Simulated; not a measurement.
# SrPb3, a composed functional: a self-consistent calculation at fixed positions

Program: an electronic-structure code (development build), plane waves with its own PAW datasets. The cell is a known structure type with other elements put in, at an estimated volume. It was generated, and needn't be a real material.

## Input

Lengths are in Å, energies in eV and positions fractional. Keys for the starting density, mixing and convergence are left out.

```yaml
crystal:
  lattice:
    - [4.855321, 0.0, 0.0]
    - [0.0, 4.855321, 0.0]
    - [0.0, 0.0, 4.855321]
  atoms:
    - { symbol: Sr, position: [0.0, 0.0, 0.0] }
    - { symbol: Pb, position: [0.0, 0.5, 0.5] }
    - { symbol: Pb, position: [0.5, 0.0, 0.5] }
    - { symbol: Pb, position: [0.5, 0.5, 0.0] }
kpoints:
  mp_grid: { grid: [2, 2, 2], shift: [0, 0, 0] }
magnetization:
  spin_polarized: false
scf:
  occupations: { method: fermi_dirac }
hamiltonian:
  pseudopotentials: { kind: paw }
  xc:
    exchange: pbe
    correlation: pbe
    exx: { coeff: 0.404, omega: 0.162 }
basis:
  ecutwfc: 420
```

## Result

The hybrid ran on the mesh above. Its free energy and density were then corrected to a 4×4×4 mesh, by adding the change that a PBE run showed between the two meshes.

- Free energy: -39286.2678 eV per cell, -9821.5670 eV per atom (its zero depends on the PAW datasets)
- Valence electrons: 52
- k-points at the start of the run: 4
- Spin: not polarised

Electrons near each atom are the smooth valence density's integral over a sphere (radii in Å: Sr 1.40, Pb 1.40). The spheres may overlap, only waves up to 11 Å⁻¹ are summed, and the values aren't ionic charges.

| Atom | Electrons |
|---|---|
| Sr 1 | 8.10 |
| Pb 2 | 12.04 |
| Pb 3 | 12.04 |
| Pb 4 | 12.04 |

Long-wave Fourier components of the smooth valence density, as its integral over the cell times exp(-iG·r), in electrons:

| h k l | d, Å | Re | Im |
|---|---|---|---|
| 0 0 1 | 4.855 | -3.68 | 0.00 |
| 0 1 0 | 4.855 | -3.68 | 0.00 |
| 1 0 0 | 4.855 | -3.68 | 0.00 |
| 0 1 1 | 3.433 | -3.25 | 0.00 |
| 0 1 -1 | 3.433 | -3.25 | 0.00 |
| 1 0 1 | 3.433 | -3.25 | 0.00 |
| 1 0 -1 | 3.433 | -3.25 | 0.00 |
| 1 1 0 | 3.433 | -3.25 | 0.00 |
| 1 -1 0 | 3.433 | -3.25 | 0.00 |
| 1 1 1 | 2.803 | 25.0 | 0.00 |
| 1 1 -1 | 2.803 | 25.0 | 0.00 |
| 1 -1 1 | 2.803 | 25.0 | 0.00 |
| 1 -1 -1 | 2.803 | 25.0 | 0.00 |
| 0 0 2 | 2.428 | 20.8 | 0.00 |

This state isn't known to be the ground state.
